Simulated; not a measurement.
# Ag2Al2S4Si2Se2Zr2, a composed functional: a self-consistent calculation at fixed positions

Program: an electronic-structure code (development build), plane waves with its own PAW datasets. The cell is a stack of two films. It was generated, and needn't be a real material.

## Input

Lengths are in Å, energies in eV and positions fractional. Keys for the starting density, mixing and convergence are left out.

```yaml
crystal:
  lattice:
    - [7.370893, 0.01697, 0.021462]
    - [-0.007953, -3.47093, -0.008964]
    - [0.028479, 0.025378, 9.883293]
  atoms:
    - { symbol: Ag, position: [0.456542, 0.67361, 0.117348] }
    - { symbol: Ag, position: [0.464625, 0.09649, 0.384935] }
    - { symbol: Al, position: [0.937793, 0.093379, 0.057798] }
    - { symbol: Al, position: [0.916308, 0.58603, 0.313404] }
    - { symbol: S, position: [0.123245, 0.604464, 0.143219] }
    - { symbol: S, position: [0.106689, 0.054185, 0.397565] }
    - { symbol: S, position: [0.769421, 0.135651, 0.219348] }
    - { symbol: S, position: [0.741267, 0.533336, 0.50074] }
    - { symbol: Si, position: [0.189229, 0.596751, 0.648841] }
    - { symbol: Si, position: [0.18727, 0.044698, 0.832505] }
    - { symbol: Se, position: [0.823995, 0.040701, 0.659376] }
    - { symbol: Se, position: [0.553139, 0.580897, 0.863141] }
    - { symbol: Zr, position: [0.419077, 0.084299, 0.637781] }
    - { symbol: Zr, position: [0.92159, 0.640452, 0.859048] }
kpoints:
  mp_grid: { grid: [3, 5, 2], shift: [0.5, 0.0, 0.5] }
magnetization:
  spin_polarized: false
scf:
  occupations: { method: fermi_dirac }
  lower_state_search: "off"
hamiltonian:
  pseudopotentials: { kind: paw }
  xc:
    exchange: { pbe: { weight: 1.0, kappa: 1.191, mu: 0.1871 } }
    correlation: { pbe: { weight: 1.0, beta: 0.0751 } }
basis:
  ecutwfc: 420
```

## Result

- Free energy: -40281.0687 eV per cell, -2877.2192 eV per atom (its zero depends on the PAW datasets)
- Energy extrapolated to zero smearing: -40280.9593 eV per cell
- Valence electrons: 132
- k-points at the start of the run: 15
- Spin: not polarised

Electrons near each atom are the smooth valence density's integral over a sphere (radii in Å: Ag 1.40, Al 1.40, S 1.32, Si 1.40, Se 1.40, Zr 1.40). The spheres may overlap, only waves up to 11 Å⁻¹ are summed, and the values aren't ionic charges.

| Atom | Electrons |
|---|---|
| Ag 1 | 17.95 |
| Ag 2 | 18.04 |
| Al 3 | 2.89 |
| Al 4 | 2.96 |
| S 5 | 5.52 |
| S 6 | 5.35 |
| S 7 | 5.75 |
| S 8 | 5.43 |
| Si 9 | 3.61 |
| Si 10 | 3.55 |
| Se 11 | 15.19 |
| Se 12 | 14.98 |
| Zr 13 | 10.36 |
| Zr 14 | 10.44 |

Long-wave Fourier components of the smooth valence density, as its integral over the cell times exp(-iG·r), in electrons:

| h k l | d, Å | Re | Im |
|---|---|---|---|
| 0 0 1 | 9.883 | -3.00 | 6.97 |
| 1 0 0 | 7.371 | -26.6 | 8.83 |
| 1 0 1 | 5.925 | -14.4 | 9.84 |
| 1 0 -1 | 5.892 | 13.3 | -12.5 |
| 0 0 2 | 4.941 | -8.84 | -0.71 |
| 1 0 2 | 4.115 | -6.45 | -8.06 |
| 1 0 -2 | 4.094 | -3.76 | -1.01 |
| 2 0 0 | 3.685 | 28.1 | 20.9 |
| 0 1 0 | 3.471 | 7.50 | 8.53 |
| 2 0 1 | 3.460 | 8.34 | -17.0 |
| 2 0 -1 | 3.447 | 15.6 | 1.46 |
| 0 0 3 | 3.294 | -4.42 | -9.38 |
| 0 1 -1 | 3.280 | -28.1 | 26.2 |
| 0 1 1 | 3.269 | -31.7 | 23.3 |

This state isn't known to be the ground state.
